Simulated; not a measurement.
# W4Fe4O15, PBE: a self-consistent calculation at fixed positions

Program: an electronic-structure code (development build), plane waves with its own PAW datasets. The cell is a crystal's, with a point defect. It was generated, and needn't be a real material.

## Input

Lengths are in Å, energies in eV and positions fractional. Keys for the starting density, mixing and convergence are left out.

```yaml
crystal:
  lattice:
    - [4.840677, -0.064035, -5.017199]
    - [-0.051083, 5.823295, 0.024784]
    - [4.85366, -0.02086, 5.043163]
  atoms:
    - { symbol: W, position: [0.371723, 0.16659, 0.627137], spin: 1.0 }
    - { symbol: W, position: [0.881897, 0.178298, 0.124337], spin: 1.0 }
    - { symbol: W, position: [0.137493, 0.825565, 0.878291], spin: 1.0 }
    - { symbol: W, position: [0.630206, 0.809974, 0.373747], spin: 1.0 }
    - { symbol: Fe, position: [0.37451, 0.323221, 0.13505], spin: 4.0 }
    - { symbol: Fe, position: [0.873421, 0.331861, 0.62542], spin: 4.0 }
    - { symbol: Fe, position: [0.129421, 0.68207, 0.371706], spin: 4.0 }
    - { symbol: Fe, position: [0.630591, 0.669591, 0.859355], spin: 4.0 }
    - { symbol: O, position: [0.816215, 0.117259, 0.400844] }
    - { symbol: O, position: [0.429652, 0.099639, 0.352161] }
    - { symbol: O, position: [0.937291, 0.102005, 0.849404] }
    - { symbol: O, position: [0.183525, 0.89619, 0.6049] }
    - { symbol: O, position: [0.675285, 0.897855, 0.095274] }
    - { symbol: O, position: [0.070282, 0.898371, 0.153728] }
    - { symbol: O, position: [0.569051, 0.909587, 0.643025] }
    - { symbol: O, position: [0.089159, 0.394658, 0.175261] }
    - { symbol: O, position: [0.585094, 0.38027, 0.679246] }
    - { symbol: O, position: [0.164696, 0.390179, 0.573753] }
    - { symbol: O, position: [0.652631, 0.391041, 0.072158] }
    - { symbol: O, position: [0.41092, 0.611457, 0.320443] }
    - { symbol: O, position: [0.907685, 0.616123, 0.820666] }
    - { symbol: O, position: [0.337177, 0.60983, 0.929162] }
    - { symbol: O, position: [0.831796, 0.600627, 0.418427] }
kpoints:
  mp_grid: { grid: [3, 3, 3], shift: [0.0, 0.5, 0.0] }
magnetization:
  spin_polarized: true
scf:
  occupations: { method: fermi_dirac }
hamiltonian:
  pseudopotentials: { kind: paw }
  xc: pbe
basis:
  ecutwfc: 420
```

## Result

- Free energy: -67970.3573 eV per cell, -2955.2329 eV per atom (its zero depends on the PAW datasets)
- Energy extrapolated to zero smearing: -67970.1113 eV per cell
- Valence electrons: 210
- k-points at the start of the run: 14
- Spin: collinear

Electrons near each atom are the smooth valence density's integral over a sphere (radii in Å: W 1.40, Fe 1.40, O 0.95). The spheres may overlap, only waves up to 11 Å⁻¹ are summed, and the values aren't ionic charges. The spin moments are the program's own, from other spheres that don't overlap.

| Atom | Electrons | Spin moment, μB |
|---|---|---|
| W 1 | 12.64 | -0.03 |
| W 2 | 12.57 | -0.08 |
| W 3 | 12.58 | -0.09 |
| W 4 | 12.70 | -0.05 |
| Fe 5 | 15.32 | 3.33 |
| Fe 6 | 15.39 | 3.44 |
| Fe 7 | 15.38 | 3.38 |
| Fe 8 | 15.37 | 3.42 |
| O 9 | 5.68 | 0.08 |
| O 10 | 5.68 | 0.08 |
| O 11 | 5.68 | 0.06 |
| O 12 | 5.74 | 0.06 |
| O 13 | 5.66 | 0.07 |
| O 14 | 5.70 | 0.07 |
| O 15 | 5.72 | 0.07 |
| O 16 | 5.68 | 0.08 |
| O 17 | 5.68 | 0.11 |
| O 18 | 5.63 | 0.10 |
| O 19 | 5.61 | 0.12 |
| O 20 | 5.68 | 0.10 |
| O 21 | 5.65 | 0.13 |
| O 22 | 5.65 | 0.07 |
| O 23 | 5.68 | 0.07 |

Long-wave Fourier components of the smooth valence density, as the integral over the cell of the density times exp(-iG·r), in electrons:

| h k l | d, Å | Re | Im |
|---|---|---|---|
| 0 0 1 | 6.995 | -5.57 | -3.34 |
| 1 0 0 | 6.966 | 1.56 | 3.83 |
| 0 1 0 | 5.822 | -9.37 | 3.32 |
| 1 0 -1 | 5.030 | 7.25 | 1.97 |
| 1 0 1 | 4.847 | -9.57 | 3.61 |
| 1 -1 0 | 4.509 | -1.50 | 2.29 |
| 0 1 -1 | 4.490 | -0.78 | 3.89 |
| 0 1 1 | 4.460 | -4.95 | 0.77 |
| 1 1 0 | 4.427 | 5.05 | -0.64 |
| 1 -1 -1 | 3.823 | 12.1 | 5.46 |
| 1 1 -1 | 3.790 | -6.91 | 1.52 |
| 1 -1 1 | 3.757 | 43.2 | 3.03 |
| 1 1 1 | 3.693 | 49.7 | 4.23 |
| 0 0 2 | 3.497 | -6.19 | -4.62 |

This state isn't known to be the ground state.
